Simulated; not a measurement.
# SrBO4Si, PBE: a self-consistent calculation at fixed positions

Program: an electronic-structure code (development build), plane waves with its own PAW datasets. The cell is a known structure type with other elements put in, then strained and with its atoms displaced. It was generated, and needn't be a real material.

## Input

Lengths are in Å, energies in eV and positions fractional. Keys for the starting density, mixing and convergence are left out.

```yaml
crystal:
  lattice:
    - [0.008573, 4.841346, -0.03643]
    - [4.847331, 0.008573, -0.027008]
    - [2.448854, 2.453154, -3.796769]
  atoms:
    - { symbol: Sr, position: [0.443613, 0.50468, 0.018855] }
    - { symbol: B, position: [0.769261, 0.241558, 0.461368] }
    - { symbol: O, position: [0.282907, 0.419197, 0.689734] }
    - { symbol: O, position: [0.562529, 0.002497, 0.262633] }
    - { symbol: O, position: [0.024469, 0.865525, 0.724377] }
    - { symbol: O, position: [0.145997, 0.73027, 0.234206] }
    - { symbol: Si, position: [0.036006, 0.004716, 0.907549] }
kpoints:
  mp_grid: { grid: [5, 5, 5], shift: [0.5, 0.5, 0.5] }
magnetization:
  spin_polarized: false
scf:
  occupations: { method: fermi_dirac }
  lower_state_search: "off"
hamiltonian:
  pseudopotentials: { kind: paw }
  xc: pbe
basis:
  ecutwfc: 420
```

## Result

- Free energy: -6599.9004 eV per cell, -942.8429 eV per atom (its zero depends on the PAW datasets)
- Energy extrapolated to zero smearing: -6599.8470 eV per cell
- Valence electrons: 41
- k-points at the start of the run: 63
- Spin: not polarised

Electrons near each atom are the smooth valence density's integral over a sphere (radii in Å: Sr 1.40, B 1.15, O 0.95, Si 1.40). The spheres may overlap, only waves up to 11 Å⁻¹ are summed, and the values aren't ionic charges.

| Atom | Electrons |
|---|---|
| Sr 1 | 8.41 |
| B 2 | 1.94 |
| O 3 | 5.57 |
| O 4 | 5.42 |
| O 5 | 5.90 |
| O 6 | 5.61 |
| Si 7 | 5.98 |

Long-wave Fourier components of the smooth valence density, as its integral over the cell times exp(-iG·r), in electrons:

| h k l | d, Å | Re | Im |
|---|---|---|---|
| 1 0 1 | 4.100 | -0.65 | 4.60 |
| 0 1 1 | 4.096 | -1.06 | -1.02 |
| 0 1 0 | 4.055 | -1.00 | 4.87 |
| 1 0 0 | 4.044 | -1.48 | -8.88 |
| 0 0 1 | 3.765 | 3.10 | -0.54 |
| 1 1 1 | 3.431 | 3.76 | 2.63 |
| 1 -1 0 | 3.419 | 2.13 | 0.86 |
| 1 1 2 | 2.559 | 7.19 | -9.70 |
| 1 -1 1 | 2.535 | 3.55 | 11.9 |
| 1 -1 -1 | 2.528 | 2.88 | -11.4 |
| 1 1 0 | 2.513 | 5.91 | 11.6 |
| 0 2 1 | 2.424 | -4.77 | -0.64 |
| 2 0 1 | 2.421 | -2.18 | 0.21 |
| 1 0 2 | 2.242 | -8.11 | 3.30 |

This state isn't known to be the ground state.
